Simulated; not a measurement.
# F8Cs2B2, r2SCAN: a self-consistent calculation at fixed positions

Program: an electronic-structure code (development build), plane waves with its own PAW datasets. The cell is disordered. It was generated, and needn't be a real material.

## Input

Lengths are in Å, energies in eV and positions fractional. Keys for the starting density, mixing and convergence are left out.

```yaml
crystal:
  lattice:
    - [6.598209, -0.34806, -0.676327]
    - [0.078019, 5.886748, 0.28891]
    - [-1.319842, 0.671528, 5.94209]
  atoms:
    - { symbol: F, position: [0.173086, 0.333183, 0.642671] }
    - { symbol: F, position: [0.110023, 0.584401, 0.415485] }
    - { symbol: Cs, position: [0.335106, 0.226049, 0.250598] }
    - { symbol: Cs, position: [0.813487, 0.596217, 0.715936] }
    - { symbol: F, position: [0.76358, 0.161685, 0.076363] }
    - { symbol: F, position: [0.51993, 0.823438, 0.104281] }
    - { symbol: B, position: [0.943825, 0.916932, 0.310831] }
    - { symbol: B, position: [0.83577, 0.129063, 0.513939] }
    - { symbol: F, position: [0.26958, 0.745183, 0.910425] }
    - { symbol: F, position: [0.899424, 0.421511, 0.233965] }
    - { symbol: F, position: [0.406671, 0.4668, 0.809686] }
    - { symbol: F, position: [0.206426, 0.731487, 0.183208] }
kpoints:
  mp_grid: { grid: [3, 3, 3], shift: [0.0, 0.5, 0.0] }
magnetization:
  spin_polarized: false
scf:
  occupations: { method: fermi_dirac }
  lower_state_search: "off"
hamiltonian:
  pseudopotentials: { kind: paw }
  xc: r2scan
basis:
  ecutwfc: 500
```

## Result

- Free energy: -18140.9753 eV per cell, -1511.7479 eV per atom (its zero depends on the PAW datasets)
- Energy extrapolated to zero smearing: -18140.8129 eV per cell
- Valence electrons: 80
- k-points at the start of the run: 14
- Spin: not polarised

Electrons near each atom are the smooth valence density's integral over a sphere (radii in Å: F 0.96, Cs 1.40, B 1.15). The spheres may overlap, only waves up to 11 Å⁻¹ are summed, and the values aren't ionic charges.

| Atom | Electrons |
|---|---|
| F 1 | 6.54 |
| F 2 | 6.52 |
| Cs 3 | 6.68 |
| Cs 4 | 6.68 |
| F 5 | 6.55 |
| F 6 | 6.52 |
| B 7 | 1.88 |
| B 8 | 1.90 |
| F 9 | 6.48 |
| F 10 | 6.56 |
| F 11 | 6.53 |
| F 12 | 6.51 |

Long-wave Fourier components of the smooth valence density, as the integral over the cell of the density times exp(-iG·r), in electrons:

| h k l | d, Å | Re | Im |
|---|---|---|---|
| 1 0 0 | 6.296 | 5.26 | -12.2 |
| 0 1 0 | 5.824 | -16.7 | 3.27 |
| 0 0 1 | 5.741 | 8.35 | -10.0 |
| 1 0 -1 | 5.124 | -15.4 | 6.61 |
| 0 1 1 | 4.429 | 7.75 | -1.13 |
| 1 1 0 | 4.286 | 1.26 | 5.14 |
| 1 -1 0 | 4.264 | -16.3 | 10.6 |
| 1 -1 -1 | 4.117 | -7.99 | -14.0 |
| 0 1 -1 | 3.816 | 6.12 | 15.1 |
| 1 0 1 | 3.700 | -10.1 | -3.42 |
| 1 1 -1 | 3.624 | 16.2 | -5.59 |
| 1 1 1 | 3.272 | 12.2 | -4.64 |
| 2 0 -1 | 3.222 | -3.00 | 11.2 |
| 2 0 0 | 3.148 | -12.0 | 5.42 |

This state isn't known to be the ground state.
